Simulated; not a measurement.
# Se, PBE0: a self-consistent calculation at fixed positions

Program: an electronic-structure code (development build), plane waves with its own PAW datasets. The system is an isolated atom, molecule or cluster in a periodic box.

## Input

Lengths are in Å, energies in eV and positions fractional. Keys for the starting density, mixing and convergence are left out.

```yaml
crystal:
  lattice:
    - [10.138366, 0.0, 0.0]
    - [0.0, 9.639908, 0.0]
    - [0.0, 0.0, 10.176231]
  atoms:
    - { symbol: Se, position: [0.5, 0.5, 0.5], spin: 1.4 }
  symmetry: { detect: false, time_reversal: true }
kpoints:
  mp_grid: { grid: [1, 1, 1], shift: [0, 0, 0] }
magnetization:
  spin_polarized: true
scf:
  occupations: { method: cold, width: 0.028 }
hamiltonian:
  pseudopotentials: { kind: paw }
  xc: pbe0
basis:
  ecutwfc: 420
```

## Result

- Free energy: -5468.0394 eV per cell, -5468.0394 eV per atom (its zero depends on the PAW datasets)
- Valence electrons: 16
- k-points at the start of the run: 1
- Spin: collinear
- Total spin moment of the cell: about 2.0 μB

Electrons near each atom are the smooth valence density's integral over a sphere (radii in Å: Se 1.40). The spheres may overlap, only waves up to 11 Å⁻¹ are summed, and the values aren't ionic charges. The spin moments are the program's own, from other spheres that don't overlap.

| Atom | Electrons | Spin moment, μB |
|---|---|---|
| Se 1 | 14.47 | 2.00 |

Long-wave Fourier components of the smooth valence density, as its integral over the cell times exp(-iG·r), in electrons:

| h k l | d, Å | Re | Im |
|---|---|---|---|
| 0 0 1 | 10.176 | -15.3 | 0.00 |
| 1 0 0 | 10.138 | -15.3 | 0.00 |
| 0 1 0 | 9.640 | -15.3 | 0.00 |
| 1 0 1 | 7.182 | 14.6 | 0.00 |
| 1 0 -1 | 7.182 | 14.8 | 0.00 |
| 0 1 1 | 6.998 | 14.7 | 0.00 |
| 0 1 -1 | 6.998 | 14.7 | 0.00 |
| 1 1 0 | 6.986 | 14.7 | 0.00 |
| 1 -1 0 | 6.986 | 14.7 | 0.00 |
| 1 1 1 | 5.759 | -14.0 | 0.00 |
| 1 1 -1 | 5.759 | -14.2 | 0.00 |
| 1 -1 1 | 5.759 | -14.0 | 0.00 |
| 1 -1 -1 | 5.759 | -14.2 | 0.00 |
| 0 0 2 | 5.088 | 13.6 | 0.00 |

This state isn't known to be the ground state.
